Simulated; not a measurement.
# I4Cu2Sb, a composed functional: a self-consistent calculation at fixed positions

Program: an electronic-structure code (development build), plane waves with its own PAW datasets. The cell is a known structure type with other elements put in, at an estimated volume. It was generated, and needn't be a real material.

## Input

Lengths are in Å, energies in eV and positions fractional. Keys for the starting density, mixing and convergence are left out.

```yaml
crystal:
  lattice:
    - [0.0, 6.049023, 0.0]
    - [6.049023, 0.0, 0.0]
    - [3.024512, 3.024512, -6.078315]
  atoms:
    - { symbol: I, position: [0.4, 0.4, 0.74] }
    - { symbol: I, position: [0.6, 0.14, 0.26] }
    - { symbol: I, position: [0.86, 0.86, 0.74] }
    - { symbol: I, position: [0.14, 0.6, 0.26] }
    - { symbol: Cu, position: [0.75, 0.25, 0.5] }
    - { symbol: Cu, position: [0.25, 0.75, 0.5] }
    - { symbol: Sb, position: [0.0, 0.0, 0.0] }
kpoints:
  mp_grid: { grid: [4, 4, 3], shift: [0.5, 0.5, 0.5] }
magnetization:
  spin_polarized: false
scf:
  occupations: { method: methfessel_paxton, width: 0.0292 }
  lower_state_search: "off"
hamiltonian:
  pseudopotentials: { kind: paw }
  xc: { exchange: r2scan, correlation: pbesol }
basis:
  ecutwfc: 500
```

## Result

- Free energy: -49930.1642 eV per cell, -7132.8806 eV per atom (its zero depends on the PAW datasets)
- Energy extrapolated to zero smearing: -49930.1643 eV per cell
- Valence electrons: 121
- k-points at the start of the run: 16
- Spin: not polarised

Electrons near each atom are the smooth valence density's integral over a sphere (radii in Å: I 1.40, Cu 1.40, Sb 1.40). The spheres may overlap, only waves up to 11 Å⁻¹ are summed, and the values aren't ionic charges.

| Atom | Electrons |
|---|---|
| I 1 | 15.20 |
| I 2 | 15.20 |
| I 3 | 15.20 |
| I 4 | 15.20 |
| Cu 5 | 18.46 |
| Cu 6 | 18.46 |
| Sb 7 | 13.07 |

Long-wave Fourier components of the smooth valence density, as its integral over the cell times exp(-iG·r), in electrons:

| h k l | d, Å | Re | Im |
|---|---|---|---|
| 0 0 1 | 6.078 | -26.2 | 0.00 |
| 0 1 1 | 5.416 | 7.37 | 0.00 |
| 1 0 1 | 5.416 | 7.37 | 0.00 |
| 0 1 0 | 5.416 | 7.37 | 0.00 |
| 1 0 0 | 5.416 | 7.37 | 0.00 |
| 1 -1 0 | 4.277 | -21.0 | 0.00 |
| 1 1 1 | 4.277 | -21.0 | 0.00 |
| 1 1 2 | 3.498 | 40.9 | -44.7 |
| 1 -1 1 | 3.498 | 40.9 | 44.7 |
| 1 -1 -1 | 3.498 | 40.9 | -44.7 |
| 1 1 0 | 3.498 | 40.9 | 44.7 |
| 0 1 2 | 3.367 | 13.8 | 0.00 |
| 1 0 2 | 3.367 | 13.8 | 0.00 |
| 0 1 -1 | 3.367 | 13.8 | 0.00 |

This state isn't known to be the ground state.
